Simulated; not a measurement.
# Cs2O4H6, a composed functional: a self-consistent calculation at fixed positions

Program: an electronic-structure code (development build), plane waves with its own PAW datasets. The cell matches entry 2012559 of the Crystallography Open Database, at 1.003 times its volume per atom.

## Input

Lengths are in Å, energies in eV and positions fractional. Keys for the starting density, mixing and convergence are left out.

```yaml
crystal:
  lattice:
    - [0.0, 4.38478, 0.0]
    - [4.38478, 0.0, 0.0]
    - [2.19239, 2.19239, -7.739503]
  atoms:
    - { symbol: Cs, position: [0.875, 0.125, 0.75] }
    - { symbol: Cs, position: [0.125, 0.875, 0.25] }
    - { symbol: O, position: [0.706, 0.456, 0.088] }
    - { symbol: O, position: [0.456, 0.706, 0.588] }
    - { symbol: O, position: [0.294, 0.544, 0.912] }
    - { symbol: O, position: [0.544, 0.294, 0.412] }
    - { symbol: H, position: [0.625, 0.375, 0.25] }
    - { symbol: H, position: [0.375, 0.625, 0.75] }
    - { symbol: H, position: [0.5, 0.5, 0.0] }
    - { symbol: H, position: [0.5, 0.0, 0.5] }
    - { symbol: H, position: [0.0, 0.5, 0.0] }
    - { symbol: H, position: [0.5, 0.5, 0.5] }
kpoints:
  mp_grid: { grid: [4, 4, 3], shift: [0.5, 0.5, 0.0] }
magnetization:
  spin_polarized: false
scf:
  occupations: { method: gaussian, width: 0.0247 }
  lower_state_search: "off"
hamiltonian:
  pseudopotentials: { kind: paw }
  xc:
    exchange: { pbe: { weight: 1.0, kappa: 0.816, mu: 0.2579 } }
    correlation: { pbe: { weight: 1.0, beta: 0.0859 } }
basis:
  ecutwfc: 420
```

## Result

- Free energy: -13776.0459 eV per cell, -1148.0038 eV per atom (its zero depends on the PAW datasets)
- Energy extrapolated to zero smearing: -13776.0459 eV per cell
- Valence electrons: 48
- k-points at the start of the run: 16
- Spin: not polarised

Electrons near each atom are the smooth valence density's integral over a sphere (radii in Å: Cs 1.40, O 0.95, H 0.66). The spheres may overlap, only waves up to 11 Å⁻¹ are summed, and the values aren't ionic charges.

| Atom | Electrons |
|---|---|
| Cs 1 | 6.70 |
| Cs 2 | 6.70 |
| O 3 | 5.76 |
| O 4 | 5.76 |
| O 5 | 5.76 |
| O 6 | 5.76 |
| H 7 | 0.75 |
| H 8 | 0.75 |
| H 9 | 0.69 |
| H 10 | 0.69 |
| H 11 | 0.69 |
| H 12 | 0.69 |

Long-wave Fourier components of the smooth valence density, as its integral over the cell times exp(-iG·r), in electrons:

| h k l | d, Å | Re | Im |
|---|---|---|---|
| 0 1 0 | 4.219 | -8.45 | 0.00 |
| 0 1 1 | 4.219 | -8.45 | 0.00 |
| 1 0 0 | 4.219 | -8.45 | 0.00 |
| 1 0 1 | 4.219 | 8.45 | 0.00 |
| 0 0 2 | 3.870 | 1.66 | 0.00 |
| 0 1 2 | 3.341 | -4.82 | 0.00 |
| 0 1 -1 | 3.341 | -4.82 | 0.00 |
| 1 0 2 | 3.341 | -4.82 | 0.00 |
| 1 0 -1 | 3.341 | 4.82 | 0.00 |
| 1 1 0 | 2.878 | 15.8 | 0.00 |
| 1 1 2 | 2.878 | -15.8 | 0.00 |
| 1 -1 1 | 2.878 | -15.8 | 0.00 |
| 1 -1 -1 | 2.878 | 15.8 | 0.00 |
| 0 1 3 | 2.529 | -12.4 | 0.00 |

This state isn't known to be the ground state.
